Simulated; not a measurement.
# P3Ag3Ca3, a composed functional: a self-consistent calculation at fixed positions

Program: an electronic-structure code (development build), plane waves with its own PAW datasets. The cell matches entry 7209300 of the Crystallography Open Database, at 0.997 times its volume per atom.

## Input

Lengths are in Å, energies in eV and positions fractional. Keys for the starting density, mixing and convergence are left out.

```yaml
crystal:
  lattice:
    - [7.03792291, 0.0, 0.0]
    - [-3.51896146, 6.09502106, 0.0]
    - [0.0, 0.0, 4.16980699]
  atoms:
    - { symbol: P, position: [0.3333, 0.6667, 0.0] }
    - { symbol: P, position: [0.6667, 0.3333, 0.0] }
    - { symbol: Ag, position: [0.2505, 0.0, 0.0] }
    - { symbol: Ag, position: [0.7495, 0.7495, 0.0] }
    - { symbol: Ag, position: [0.0, 0.2505, 0.0] }
    - { symbol: Ca, position: [0.5871, 0.0, 0.5] }
    - { symbol: Ca, position: [0.4129, 0.4129, 0.5] }
    - { symbol: Ca, position: [0.0, 0.5871, 0.5] }
    - { symbol: P, position: [0.0, 0.0, 0.5] }
kpoints:
  mp_grid: { grid: [3, 3, 4], shift: [0.0, 0.0, 0.5] }
magnetization:
  spin_polarized: false
scf:
  occupations: { method: methfessel_paxton, width: 0.0182 }
  lower_state_search: "off"
hamiltonian:
  pseudopotentials: { kind: paw }
  xc: { exchange: pbe, correlation: lda }
basis:
  ecutwfc: 420
```

## Result

- Free energy: -30765.8057 eV per cell, -3418.4229 eV per atom (its zero depends on the PAW datasets)
- Energy extrapolated to zero smearing: -30765.8057 eV per cell
- Valence electrons: 102
- k-points at the start of the run: 8
- Spin: not polarised

Electrons near each atom are the smooth valence density's integral over a sphere (radii in Å: P 1.39, Ag 1.40, Ca 1.40). The spheres may overlap, only waves up to 11 Å⁻¹ are summed, and the values aren't ionic charges.

| Atom | Electrons |
|---|---|
| P 1 | 4.60 |
| P 2 | 4.60 |
| Ag 3 | 18.14 |
| Ag 4 | 18.15 |
| Ag 5 | 18.14 |
| Ca 6 | 8.52 |
| Ca 7 | 8.52 |
| Ca 8 | 8.52 |
| P 9 | 4.56 |

Long-wave Fourier components of the smooth valence density, as its integral over the cell times exp(-iG·r), in electrons:

| h k l | d, Å | Re | Im |
|---|---|---|---|
| 0 1 0 | 6.095 | 11.0 | 0.00 |
| 1 0 0 | 6.095 | 11.0 | 0.00 |
| 1 -1 0 | 6.095 | 11.0 | 0.00 |
| 0 0 1 | 4.170 | 27.5 | 0.00 |
| 1 1 0 | 3.519 | -14.5 | -15.8 |
| 1 -2 0 | 3.519 | -14.5 | -15.8 |
| 2 -1 0 | 3.519 | -14.5 | 15.8 |
| 0 1 1 | 3.442 | 13.3 | 0.00 |
| 0 1 -1 | 3.442 | 13.3 | 0.00 |
| 1 0 1 | 3.442 | 13.3 | 0.00 |
| 1 0 -1 | 3.442 | 13.3 | 0.00 |
| 1 -1 1 | 3.442 | 13.3 | 0.00 |
| 1 -1 -1 | 3.442 | 13.3 | 0.00 |
| 0 2 0 | 3.047 | -1.99 | 0.00 |

This state isn't known to be the ground state.
